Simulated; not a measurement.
# K2PtIr2, r2SCAN0: a self-consistent calculation at fixed positions

Program: an electronic-structure code (development build), plane waves with its own PAW datasets. The cell is a known structure type with other elements put in, at an estimated volume. It was generated, and needn't be a real material.

## Input

Lengths are in Å, energies in eV and positions fractional. Keys for the starting density, mixing and convergence are left out.

```yaml
crystal:
  lattice:
    - [0.0, 0.0, 3.464937]
    - [4.521791, -3.416679, 1.732468]
    - [4.521791, 3.416679, -1.732468]
  atoms:
    - { symbol: K, position: [0.5, 0.692, 0.692] }
    - { symbol: K, position: [0.5, 0.308, 0.308] }
    - { symbol: Pt, position: [0.0, 0.0, 0.0] }
    - { symbol: Ir, position: [0.716, 0.784, 0.216] }
    - { symbol: Ir, position: [0.284, 0.216, 0.784] }
kpoints:
  mp_grid: { grid: [4, 2, 2], shift: [0, 0, 0] }
magnetization:
  spin_polarized: false
scf:
  occupations: { method: methfessel_paxton, width: 0.068 }
hamiltonian:
  pseudopotentials: { kind: paw }
  xc: r2scan0
basis:
  ecutwfc: 500
```

## Result

The hybrid ran on the mesh above. Its free energy and density were then corrected to a 6×4×4 mesh, by adding the change that an r2SCAN run showed between the two meshes.

- Free energy: -39500.9606 eV per cell, -7900.1921 eV per atom (its zero depends on the PAW datasets)
- Valence electrons: 70
- k-points at the start of the run: 9
- Spin: not polarised

Electrons near each atom are the smooth valence density's integral over a sphere (radii in Å: K 1.40, Pt 1.40, Ir 1.40). The spheres may overlap, only waves up to 11 Å⁻¹ are summed, and the values aren't ionic charges.

| Atom | Electrons |
|---|---|
| K 1 | 7.96 |
| K 2 | 7.96 |
| Pt 3 | 17.98 |
| Ir 4 | 16.41 |
| Ir 5 | 16.41 |

Long-wave Fourier components of the smooth valence density, as its integral over the cell times exp(-iG·r), in electrons:

| h k l | d, Å | Re | Im |
|---|---|---|---|
| 0 0 1 | 5.452 | 16.2 | 0.00 |
| 0 1 0 | 5.452 | 16.2 | 0.00 |
| 0 1 1 | 4.522 | 30.8 | 0.00 |
| 0 1 -1 | 3.417 | 2.85 | 0.00 |
| 1 0 -1 | 3.236 | -6.35 | 0.00 |
| 1 1 0 | 3.236 | -6.35 | 0.00 |
| 1 1 -1 | 3.090 | -3.55 | 0.00 |
| 1 0 0 | 3.090 | -3.54 | 0.00 |
| 0 1 2 | 2.758 | 22.0 | 0.00 |
| 0 2 1 | 2.758 | 22.0 | 0.00 |
| 0 0 2 | 2.726 | -13.3 | 0.00 |
| 0 2 0 | 2.726 | -13.3 | 0.00 |
| 1 0 -2 | 2.551 | 12.0 | 0.00 |
| 1 1 1 | 2.551 | 11.9 | 0.00 |

This state isn't known to be the ground state.
